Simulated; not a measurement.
# O4Cs2Nd2, a composed functional: a self-consistent calculation at fixed positions

Program: an electronic-structure code (development build), plane waves with its own PAW datasets. The cell matches entry 1534333 of the Crystallography Open Database, at 1.027 times its volume per atom.

## Input

Lengths are in Å, energies in eV and positions fractional. Keys for the starting density, mixing and convergence are left out.

```yaml
crystal:
  lattice:
    - [3.70490685, 0.0, 0.0]
    - [-1.85245343, 3.20854821, 0.0]
    - [0.0, 0.0, 13.84295262]
  atoms:
    - { symbol: O, position: [0.3333, 0.6667, 0.43] }
    - { symbol: O, position: [0.6666, 0.3333, 0.93] }
    - { symbol: O, position: [0.3333, 0.6667, 0.07] }
    - { symbol: O, position: [0.6667, 0.3334, 0.57] }
    - { symbol: Cs, position: [0.6667, 0.3333, 0.25] }
    - { symbol: Cs, position: [0.3334, 0.6667, 0.75] }
    - { symbol: Nd, position: [0.0, 0.0, 0.5] }
    - { symbol: Nd, position: [0.0, 0.0, 0.0] }
kpoints:
  mp_grid: { grid: [6, 6, 2], shift: [0.0, 0.0, 0.0] }
magnetization:
  spin_polarized: false
scf:
  occupations: { method: gaussian, width: 0.0441 }
  lower_state_search: "off"
hamiltonian:
  pseudopotentials: { kind: paw }
  xc:
    exchange: { pbe: { weight: 1.0, kappa: 0.986, mu: 0.242 } }
    correlation: lda
basis:
  ecutwfc: 420
```

## Result

- Free energy: -28692.5678 eV per cell, -3586.5710 eV per atom (its zero depends on the PAW datasets)
- Energy extrapolated to zero smearing: -28692.5454 eV per cell
- Valence electrons: 70
- k-points at the start of the run: 40
- Spin: not polarised

Electrons near each atom are the smooth valence density's integral over a sphere (radii in Å: O 0.95, Cs 1.40, Nd 1.40). The spheres may overlap, only waves up to 11 Å⁻¹ are summed, and the values aren't ionic charges.

| Atom | Electrons |
|---|---|
| O 1 | 5.68 |
| O 2 | 5.68 |
| O 3 | 5.68 |
| O 4 | 5.68 |
| Cs 5 | 6.76 |
| Cs 6 | 6.76 |
| Nd 7 | 11.68 |
| Nd 8 | 11.68 |

Long-wave Fourier components of the smooth valence density, as its integral over the cell times exp(-iG·r), in electrons:

| h k l | d, Å | Re | Im |
|---|---|---|---|
| 0 0 2 | 6.921 | 24.5 | 0.00 |
| 0 0 4 | 3.461 | 19.4 | 0.00 |
| 0 1 0 | 3.208 | 1.16 | 0.00 |
| 1 -1 0 | 3.208 | 1.15 | 0.00 |
| 1 0 0 | 3.208 | 1.15 | 0.00 |
| 0 1 1 | 3.126 | 1.44 | 0.00 |
| 0 1 -1 | 3.126 | -1.43 | 0.00 |
| 1 -1 1 | 3.126 | 1.43 | 0.00 |
| 1 -1 -1 | 3.126 | -1.43 | 0.00 |
| 1 0 1 | 3.126 | -1.44 | 0.00 |
| 1 0 -1 | 3.126 | 1.43 | 0.00 |
| 0 1 2 | 2.911 | 9.87 | 0.00 |
| 0 1 -2 | 2.911 | 9.87 | 0.00 |
| 1 -1 2 | 2.911 | 9.87 | 0.00 |

This state isn't known to be the ground state.
